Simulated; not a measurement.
# Zn4Y4, r2SCAN0: a self-consistent calculation at fixed positions

Program: an electronic-structure code (development build), plane waves with its own PAW datasets. The cell is strained, with displaced atoms. It was generated, and needn't be a real material.

## Input

Lengths are in Å, energies in eV and positions fractional. Keys for the starting density, mixing and convergence are left out.

```yaml
crystal:
  lattice:
    - [3.366892, -0.041496, -3.615595]
    - [-0.030599, 6.947693, 0.052393]
    - [3.499493, 0.010897, 3.748196]
  atoms:
    - { symbol: Zn, position: [0.996511, 0.233182, 0.478802] }
    - { symbol: Zn, position: [0.982113, 0.690618, 0.502299] }
    - { symbol: Zn, position: [0.474471, 0.231826, 0.95141] }
    - { symbol: Zn, position: [0.467978, 0.745857, 0.04011] }
    - { symbol: "Y", position: [0.05471, 0.997652, 0.021044] }
    - { symbol: "Y", position: [0.02386, 0.516497, 0.015914] }
    - { symbol: "Y", position: [0.523302, 0.008385, 0.518832] }
    - { symbol: "Y", position: [0.476386, 0.488078, 0.50095] }
kpoints:
  mp_grid: { grid: [2, 2, 2], shift: [0, 0, 0] }
magnetization:
  spin_polarized: false
scf:
  occupations: { method: gaussian, width: 0.0224 }
hamiltonian:
  pseudopotentials: { kind: paw }
  xc: r2scan0
basis:
  ecutwfc: 500
```

## Result

The hybrid ran on the mesh above. Its free energy and density were then corrected to a 4×3×4 mesh, by adding the change that an r2SCAN run showed between the two meshes.

- Free energy: -28735.2786 eV per cell, -3591.9098 eV per atom (its zero depends on the PAW datasets)
- Valence electrons: 92
- k-points at the start of the run: 8
- Spin: not polarised

Electrons near each atom are the smooth valence density's integral over a sphere (radii in Å: Zn 1.40, Y 1.40). The spheres may overlap, only waves up to 11 Å⁻¹ are summed, and the values aren't ionic charges.

| Atom | Electrons |
|---|---|
| Zn 1 | 11.35 |
| Zn 2 | 11.35 |
| Zn 3 | 11.38 |
| Zn 4 | 11.38 |
| Y 5 | 8.89 |
| Y 6 | 8.89 |
| Y 7 | 8.83 |
| Y 8 | 8.86 |

Long-wave Fourier components of the smooth valence density, as its integral over the cell times exp(-iG·r), in electrons:

| h k l | d, Å | Re | Im |
|---|---|---|---|
| 0 1 0 | 6.947 | -1.86 | -0.73 |
| 0 0 1 | 5.115 | -0.75 | -1.57 |
| 1 0 0 | 4.928 | -0.14 | -6.26 |
| 0 1 1 | 4.126 | 7.53 | 3.30 |
| 0 1 -1 | 4.112 | -0.67 | 1.72 |
| 1 -1 0 | 4.051 | -3.38 | -0.79 |
| 1 1 0 | 3.988 | -3.88 | 1.23 |
| 1 0 -1 | 3.680 | -11.1 | -3.82 |
| 0 2 0 | 3.474 | -9.81 | -11.6 |
| 1 0 1 | 3.431 | -12.6 | -11.0 |
| 1 -1 -1 | 3.272 | -5.94 | -2.43 |
| 1 1 -1 | 3.232 | 8.75 | 0.10 |
| 1 -1 1 | 3.088 | 5.77 | -3.07 |
| 1 1 1 | 3.065 | -3.64 | -4.08 |

This state isn't known to be the ground state.
